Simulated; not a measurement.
# Bi2Li2F8, LDA: a self-consistent calculation at fixed positions

Program: an electronic-structure code (development build), plane waves with its own PAW datasets. The cell is a known structure type with other elements put in, at an estimated volume, with no exact symmetry. It was generated, and needn't be a real material.

## Input

Lengths are in Å, energies in eV and positions fractional. Keys for the starting density, mixing and convergence are left out.

```yaml
crystal:
  lattice:
    - [0.0007603, 5.24726464, -0.00029798]
    - [5.24492038, 0.0007603, 0.00026234]
    - [2.62256117, 2.62433124, -5.60097288]
  atoms:
    - { symbol: Bi, position: [0.987962, 0.982355, 0.009292] }
    - { symbol: Bi, position: [0.746547, 0.269885, 0.501503] }
    - { symbol: Li, position: [0.474786, 0.475911, 0.995867] }
    - { symbol: Li, position: [0.22758, 0.70996, 0.512864] }
    - { symbol: F, position: [0.342503, 0.401245, 0.654705] }
    - { symbol: F, position: [0.131549, 0.249783, 0.178377] }
    - { symbol: F, position: [0.030422, 0.952989, 0.653726] }
    - { symbol: F, position: [0.702131, 0.594945, 0.152611] }
    - { symbol: F, position: [0.433455, 0.838344, 0.859795] }
    - { symbol: F, position: [0.596908, 0.012287, 0.345517] }
    - { symbol: F, position: [0.732164, 0.284949, 0.82071] }
    - { symbol: F, position: [0.030482, 0.644001, 0.342114] }
kpoints:
  mp_grid: { grid: [4, 4, 3], shift: [0.0, 0.0, 0.5] }
magnetization:
  spin_polarized: false
scf:
  occupations: { method: fermi_dirac }
hamiltonian:
  pseudopotentials: { kind: paw }
  xc: lda
basis:
  ecutwfc: 420
```

## Result

- Free energy: -30933.5695 eV per cell, -2577.7975 eV per atom (its zero depends on the PAW datasets)
- Energy extrapolated to zero smearing: -30933.5695 eV per cell
- Valence electrons: 92
- k-points at the start of the run: 26
- Spin: not polarised

Electrons near each atom are the smooth valence density's integral over a sphere (radii in Å: Bi 1.40, Li 1.40, F 0.96). The spheres may overlap, only waves up to 11 Å⁻¹ are summed, and the values aren't ionic charges.

| Atom | Electrons |
|---|---|
| Bi 1 | 12.54 |
| Bi 2 | 12.76 |
| Li 3 | 3.79 |
| Li 4 | 3.70 |
| F 5 | 6.71 |
| F 6 | 6.70 |
| F 7 | 6.67 |
| F 8 | 6.70 |
| F 9 | 6.67 |
| F 10 | 6.67 |
| F 11 | 6.72 |
| F 12 | 6.74 |

Long-wave Fourier components of the smooth valence density, as the integral over the cell of the density times exp(-iG·r), in electrons:

| h k l | d, Å | Re | Im |
|---|---|---|---|
| 0 0 1 | 5.601 | -1.16 | -0.67 |
| 1 0 1 | 4.752 | 7.88 | -10.3 |
| 1 0 0 | 4.752 | 8.36 | 10.2 |
| 0 1 0 | 4.750 | 6.85 | -8.77 |
| 0 1 1 | 4.750 | 10.9 | 11.9 |
| 1 1 1 | 3.710 | -1.16 | 5.35 |
| 1 -1 0 | 3.709 | -0.23 | -1.15 |
| 1 1 2 | 3.093 | 15.9 | -2.29 |
| 1 1 0 | 3.093 | 17.0 | 1.33 |
| 1 -1 1 | 3.093 | 17.6 | 1.96 |
| 1 -1 -1 | 3.092 | 18.6 | 2.71 |
| 1 0 2 | 3.042 | -3.36 | -4.03 |
| 1 0 -1 | 3.042 | -2.60 | 4.19 |
| 0 1 -1 | 3.042 | 1.08 | 2.19 |

This state isn't known to be the ground state.
